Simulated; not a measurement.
# RuSr2H6, PBE with spin-orbit coupling: a self-consistent calculation at fixed positions

Program: an electronic-structure code (development build), plane waves with its own PAW datasets. The cell matches entry 1541263 of the Crystallography Open Database, at 1.012 times its volume per atom.

## Input

Lengths are in Å, energies in eV and positions fractional. Keys for the starting density, mixing and convergence are left out.

```yaml
crystal:
  lattice:
    - [0.0, 3.814709, 3.814709]
    - [3.814709, 0.0, 3.814709]
    - [3.814709, 3.814709, 0.0]
  atoms:
    - { symbol: Ru, position: [0.0, 0.0, 0.0] }
    - { symbol: Sr, position: [0.25, 0.25, 0.25] }
    - { symbol: Sr, position: [0.75, 0.75, 0.75] }
    - { symbol: H, position: [0.777, 0.223, 0.223] }
    - { symbol: H, position: [0.223, 0.777, 0.223] }
    - { symbol: H, position: [0.223, 0.777, 0.777] }
    - { symbol: H, position: [0.777, 0.223, 0.777] }
    - { symbol: H, position: [0.223, 0.223, 0.777] }
    - { symbol: H, position: [0.777, 0.777, 0.223] }
kpoints:
  mp_grid: { grid: [4, 4, 4], shift: [0.0, 0.0, 0.0] }
magnetization:
  noncollinear: true
  spin_orbit: true
scf:
  occupations: { method: fermi_dirac }
hamiltonian:
  pseudopotentials: { kind: paw_fr }
  xc: pbe
basis:
  ecutwfc: 420
```

## Result

- Free energy: -13070.4281 eV per cell, -1452.2698 eV per atom (its zero depends on the PAW datasets)
- Energy extrapolated to zero smearing: -13070.4281 eV per cell
- Valence electrons: 42
- k-points at the start of the run: 8
- Spin: spinor wavefunctions, with every site's spin moment under 0.01 μB

Electrons near each atom are the smooth valence density's integral over a sphere (radii in Å: Ru 1.40, Sr 1.40, H 0.66). The spheres may overlap, only waves up to 11 Å⁻¹ are summed, and the values aren't ionic charges.

| Atom | Electrons |
|---|---|
| Ru 1 | 15.70 |
| Sr 2 | 8.03 |
| Sr 3 | 8.03 |
| H 4 | 0.70 |
| H 5 | 0.70 |
| H 6 | 0.70 |
| H 7 | 0.70 |
| H 8 | 0.70 |
| H 9 | 0.70 |

Long-wave Fourier components of the smooth valence density, as its integral over the cell times exp(-iG·r), in electrons:

| h k l | d, Å | Re | Im |
|---|---|---|---|
| 0 0 1 | 4.405 | 13.5 | 0.00 |
| 0 1 0 | 4.405 | 13.5 | 0.00 |
| 1 0 0 | 4.405 | 13.5 | 0.00 |
| 1 1 1 | 4.405 | 13.5 | 0.00 |
| 0 1 1 | 3.815 | 1.58 | 0.00 |
| 1 0 1 | 3.815 | 1.58 | 0.00 |
| 1 1 0 | 3.815 | 1.58 | 0.00 |
| 1 2 1 | 2.697 | 15.5 | 0.00 |
| 2 1 1 | 2.697 | 15.5 | 0.00 |
| 0 1 -1 | 2.697 | 15.5 | 0.00 |
| 1 0 -1 | 2.697 | 15.5 | 0.00 |
| 1 1 2 | 2.697 | 15.5 | 0.00 |
| 1 -1 0 | 2.697 | 15.5 | 0.00 |
| 0 1 2 | 2.300 | 6.79 | 0.00 |

This state isn't known to be the ground state.
